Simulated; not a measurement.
# F6I2In4, a composed functional: a self-consistent calculation at fixed positions

Program: an electronic-structure code (development build), plane waves with its own PAW datasets. The cell is a known structure type with other elements put in, then strained and with its atoms displaced. It was generated, and needn't be a real material.

## Input

Lengths are in Å, energies in eV and positions fractional. Keys for the starting density, mixing and convergence are left out.

```yaml
crystal:
  lattice:
    - [0.019461, 4.309389, -0.015533]
    - [6.793199, -2.124637, 0.011048]
    - [-0.00454, 0.033191, -9.401236]
  atoms:
    - { symbol: F, position: [0.209941, 0.429085, 0.455524] }
    - { symbol: F, position: [0.784607, 0.611314, 0.959029] }
    - { symbol: F, position: [0.152739, 0.411092, 0.041483] }
    - { symbol: F, position: [0.796502, 0.585962, 0.534866] }
    - { symbol: I, position: [0.053624, 0.040061, 0.760709] }
    - { symbol: I, position: [0.98858, 0.946846, 0.247257] }
    - { symbol: F, position: [0.337201, 0.576129, 0.751437] }
    - { symbol: F, position: [0.713055, 0.438526, 0.222081] }
    - { symbol: In, position: [0.31808, 0.703214, 0.571307] }
    - { symbol: In, position: [0.616797, 0.243849, 0.076563] }
    - { symbol: In, position: [0.365537, 0.732176, 0.960929] }
    - { symbol: In, position: [0.613633, 0.298655, 0.433693] }
kpoints:
  mp_grid: { grid: [5, 3, 2], shift: [0.0, 0.5, 0.5] }
magnetization:
  spin_polarized: false
scf:
  occupations: { method: cold, width: 0.0822 }
  lower_state_search: "off"
hamiltonian:
  pseudopotentials: { kind: paw }
  xc: { exchange: r2scan, correlation: pbe }
basis:
  ecutwfc: 500
```

## Result

- Free energy: -42362.1103 eV per cell, -3530.1759 eV per atom (its zero depends on the PAW datasets)
- Energy extrapolated to zero smearing: -42362.1141 eV per cell
- Valence electrons: 128
- k-points at the start of the run: 15
- Spin: not polarised

Electrons near each atom are the smooth valence density's integral over a sphere (radii in Å: F 0.96, I 1.40, In 1.40). The spheres may overlap, only waves up to 11 Å⁻¹ are summed, and the values aren't ionic charges.

| Atom | Electrons |
|---|---|
| F 1 | 6.75 |
| F 2 | 6.70 |
| F 3 | 6.71 |
| F 4 | 6.75 |
| I 5 | 15.02 |
| I 6 | 15.04 |
| F 7 | 6.78 |
| F 8 | 6.80 |
| In 9 | 11.38 |
| In 10 | 11.36 |
| In 11 | 11.07 |
| In 12 | 11.28 |

Long-wave Fourier components of the smooth valence density, as its integral over the cell times exp(-iG·r), in electrons:

| h k l | d, Å | Re | Im |
|---|---|---|---|
| 0 0 1 | 9.401 | 3.10 | -2.65 |
| 0 1 0 | 6.803 | -13.3 | 2.96 |
| 0 1 -1 | 5.514 | 22.4 | 0.08 |
| 0 1 1 | 5.508 | -10.7 | 1.11 |
| 0 0 2 | 4.700 | 10.4 | -3.90 |
| 1 0 0 | 4.119 | 4.14 | -4.63 |
| 1 -1 0 | 4.098 | 6.14 | -5.74 |
| 0 1 -2 | 3.869 | -34.7 | -0.03 |
| 0 1 2 | 3.865 | -33.8 | 3.70 |
| 1 0 1 | 3.782 | 20.3 | 2.09 |
| 1 -1 1 | 3.766 | -19.7 | 4.98 |
| 1 0 -1 | 3.764 | -20.0 | 2.72 |
| 1 -1 -1 | 3.747 | 17.0 | -0.05 |
| 0 2 0 | 3.401 | 6.45 | -2.61 |

This state isn't known to be the ground state.
